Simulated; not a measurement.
# TiTe, a composed functional: a self-consistent calculation at fixed positions

Program: an electronic-structure code (development build), plane waves with its own PAW datasets. The cell is a known structure type with other elements put in, at an estimated volume. It was generated, and needn't be a real material.

## Input

Lengths are in Å, energies in eV and positions fractional. Keys for the starting density, mixing and convergence are left out.

```yaml
crystal:
  lattice:
    - [1.842465, 3.19124, 0.0]
    - [-1.842465, 3.19124, 0.0]
    - [0.0, 0.0, 3.781877]
  atoms:
    - { symbol: Ti, position: [0.0, 0.0, 0.0], spin: 1.0 }
    - { symbol: Te, position: [0.3333, 0.3334, 0.5] }
kpoints:
  mp_grid: { grid: [6, 6, 5], shift: [0, 0, 0] }
magnetization:
  spin_polarized: true
scf:
  occupations: { method: fermi_dirac, width: 0.0121 }
hamiltonian:
  pseudopotentials: { kind: paw }
  xc: { exchange: pbesol, correlation: pbesol, exx: { coeff: 0.419 } }
basis:
  ecutwfc: 420
```

## Result

- Free energy: -9431.8725 eV per cell, -4715.9363 eV per atom (its zero depends on the PAW datasets)
- Energy extrapolated to zero smearing: -9431.8725 eV per cell
- Valence electrons: 28
- k-points at the start of the run: 39
- Spin: collinear
- Total spin moment of the cell: about 2.0 μB

Electrons near each atom are the smooth valence density's integral over a sphere (radii in Å: Ti 1.40, Te 1.40). The spheres may overlap, only waves up to 11 Å⁻¹ are summed, and the values aren't ionic charges. The spin moments are the program's own, from other spheres that don't overlap.

| Atom | Electrons | Spin moment, μB |
|---|---|---|
| Ti 1 | 10.76 | 1.61 |
| Te 2 | 14.41 | -0.03 |

Long-wave Fourier components of the smooth valence density, as the integral over the cell of the density times exp(-iG·r), in electrons:

| h k l | d, Å | Re | Im |
|---|---|---|---|
| 0 0 1 | 3.782 | -2.80 | 0.00 |
| 0 1 0 | 3.191 | 2.69 | -8.63 |
| 1 0 0 | 3.191 | 2.71 | -8.62 |
| 1 1 0 | 3.191 | 2.70 | 8.65 |
| 0 1 1 | 2.439 | 9.89 | 6.59 |
| 0 1 -1 | 2.439 | 9.89 | 6.59 |
| 1 0 1 | 2.439 | 9.90 | 6.61 |
| 1 0 -1 | 2.439 | 9.90 | 6.61 |
| 1 1 1 | 2.439 | 9.90 | -6.57 |
| 1 1 -1 | 2.439 | 9.90 | -6.57 |
| 0 0 2 | 1.891 | 10.0 | 0.00 |
| 1 2 0 | 1.843 | 9.65 | -0.02 |
| 1 -1 0 | 1.843 | 9.80 | -0.01 |
| 2 1 0 | 1.843 | 9.74 | -0.02 |

This state isn't known to be the ground state.
